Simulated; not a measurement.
# Pb2Ti2O6, r2SCAN: a self-consistent calculation at fixed positions

Program: an electronic-structure code (development build), plane waves with its own PAW datasets. The cell matches entry 9011190 of the Crystallography Open Database, at 0.978 times its volume per atom.

## Input

Lengths are in Å, energies in eV and positions fractional. Keys for the starting density, mixing and convergence are left out.

```yaml
crystal:
  lattice:
    - [3.86648559, 0.0, 4.14046506]
    - [0.0, 3.86648559, 0.0]
    - [3.86648559, 0.0, -4.14046506]
  atoms:
    - { symbol: Pb, position: [0.0, 0.0, 0.0] }
    - { symbol: Pb, position: [0.5, 0.0, 0.5] }
    - { symbol: Ti, position: [0.02, 0.5, 0.48] }
    - { symbol: Ti, position: [0.52, 0.5, 0.98] }
    - { symbol: O, position: [0.309, 0.5, 0.191] }
    - { symbol: O, position: [0.809, 0.5, 0.691] }
    - { symbol: O, position: [0.0605, 0.0, 0.4395] }
    - { symbol: O, position: [0.5605, 0.0, 0.9395] }
    - { symbol: O, position: [0.3105, 0.5, 0.6895] }
    - { symbol: O, position: [0.8105, 0.5, 0.1895] }
kpoints:
  mp_grid: { grid: [3, 5, 3], shift: [0.0, 0.0, 0.0] }
magnetization:
  spin_polarized: true
scf:
  occupations: { method: fermi_dirac }
hamiltonian:
  pseudopotentials: { kind: paw }
  xc: r2scan
basis:
  ecutwfc: 500
```

## Result

- Free energy: -32271.7333 eV per cell, -3227.1733 eV per atom (its zero depends on the PAW datasets)
- Energy extrapolated to zero smearing: -32271.7333 eV per cell
- Valence electrons: 88
- k-points at the start of the run: 12
- Spin: collinear, with every site's spin moment under 0.01 μB

Electrons near each atom are the smooth valence density's integral over a sphere (radii in Å: Pb 1.40, Ti 1.40, O 0.95). The spheres may overlap, only waves up to 11 Å⁻¹ are summed, and the values aren't ionic charges.

| Atom | Electrons |
|---|---|
| Pb 1 | 11.85 |
| Pb 2 | 11.85 |
| Ti 3 | 12.15 |
| Ti 4 | 12.15 |
| O 5 | 5.75 |
| O 6 | 5.75 |
| O 7 | 5.76 |
| O 8 | 5.76 |
| O 9 | 5.77 |
| O 10 | 5.77 |

Long-wave Fourier components of the smooth valence density, as its integral over the cell times exp(-iG·r), in electrons:

| h k l | d, Å | Re | Im |
|---|---|---|---|
| 1 0 -1 | 4.141 | -5.18 | 11.6 |
| 0 1 0 | 3.866 | -8.65 | 0.00 |
| 1 0 1 | 3.866 | -8.65 | 0.00 |
| 0 0 2 | 2.826 | 20.9 | -2.44 |
| 1 1 -1 | 2.826 | 20.9 | 2.44 |
| 1 -1 -1 | 2.826 | 20.9 | 2.44 |
| 2 0 0 | 2.826 | 20.9 | 2.44 |
| 1 1 1 | 2.734 | 18.2 | 0.00 |
| 1 -1 1 | 2.734 | 18.2 | 0.00 |
| 0 1 2 | 2.281 | 15.6 | 12.1 |
| 0 1 -2 | 2.281 | 15.6 | -12.1 |
| 2 1 0 | 2.281 | 15.6 | -12.1 |
| 2 -1 0 | 2.281 | 15.6 | -12.1 |
| 2 0 -2 | 2.070 | 19.0 | -24.1 |

This state isn't known to be the ground state.
